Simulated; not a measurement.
# Se4Ce2Rb2, PBE: a self-consistent calculation at fixed positions

Program: an electronic-structure code (development build), plane waves with its own PAW datasets. The cell is a known structure type with other elements put in, at an estimated volume. It was generated, and needn't be a real material.

## Input

Lengths are in Å, energies in eV and positions fractional. Keys for the starting density, mixing and convergence are left out.

```yaml
crystal:
  lattice:
    - [2.12825103, 3.6862423, 0.0]
    - [-2.12825103, 1.22875046, 8.05239253]
    - [4.25650206, -2.45749184, 8.05239253]
  atoms:
    - { symbol: Se, position: [0.0, 0.4644, 0.2322] }
    - { symbol: Se, position: [0.5, 0.9644, 0.7322] }
    - { symbol: Se, position: [0.0, 0.5356, 0.7678] }
    - { symbol: Se, position: [0.5, 0.0356, 0.2678] }
    - { symbol: Ce, position: [0.0, 0.0, 0.5] }
    - { symbol: Ce, position: [0.5, 0.5, 0.0] }
    - { symbol: Rb, position: [0.0, 0.0, 0.0] }
    - { symbol: Rb, position: [0.5, 0.5, 0.5] }
kpoints:
  mp_grid: { grid: [4, 3, 3], shift: [0.5, 0.5, 0.5] }
magnetization:
  spin_polarized: true
scf:
  occupations: { method: fermi_dirac }
hamiltonian:
  pseudopotentials: { kind: paw }
  xc: pbe
basis:
  ecutwfc: 420
```

## Result

- Free energy: -41575.6372 eV per cell, -5196.9547 eV per atom (its zero depends on the PAW datasets)
- Energy extrapolated to zero smearing: -41575.4484 eV per cell
- Valence electrons: 106
- k-points at the start of the run: 10
- Spin: collinear
- Total spin moment of the cell: about 2.0 μB

Electrons near each atom are the smooth valence density's integral over a sphere (radii in Å: Se 1.40, Ce 1.40, Rb 1.40). The spheres may overlap, only waves up to 11 Å⁻¹ are summed, and the values aren't ionic charges. The spin moments are the program's own, from other spheres that don't overlap.

| Atom | Electrons | Spin moment, μB |
|---|---|---|
| Se 1 | 15.14 | -0.02 |
| Se 2 | 15.14 | -0.02 |
| Se 3 | 15.14 | -0.02 |
| Se 4 | 15.14 | -0.02 |
| Ce 5 | 9.30 | 0.93 |
| Ce 6 | 9.30 | 0.93 |
| Rb 7 | 7.45 | 0.00 |
| Rb 8 | 7.45 | 0.00 |

Long-wave Fourier components of the smooth valence density, as its integral over the cell times exp(-iG·r), in electrons:

| h k l | d, Å | Re | Im |
|---|---|---|---|
| 0 1 1 | 8.052 | -24.8 | 0.00 |
| 0 2 2 | 4.026 | -15.7 | 0.00 |
| 1 0 -1 | 3.644 | 3.81 | 0.00 |
| 1 0 1 | 3.644 | 3.81 | 0.00 |
| 0 1 -1 | 3.644 | 3.81 | 0.00 |
| 1 1 0 | 3.526 | -25.4 | 0.00 |
| 1 -1 0 | 3.526 | -25.4 | 0.00 |
| 0 0 2 | 3.526 | -25.4 | 0.00 |
| 1 -1 -2 | 3.146 | 59.5 | 0.00 |
| 1 1 2 | 3.146 | 59.5 | 0.00 |
| 0 2 0 | 3.146 | 59.5 | 0.00 |
| 1 2 1 | 2.931 | 22.1 | 0.00 |
| 1 -2 -1 | 2.931 | 22.1 | 0.00 |
| 0 1 3 | 2.931 | 22.1 | 0.00 |

This state isn't known to be the ground state. An open f shell has many self-consistent states, and a run often ends in a higher one.
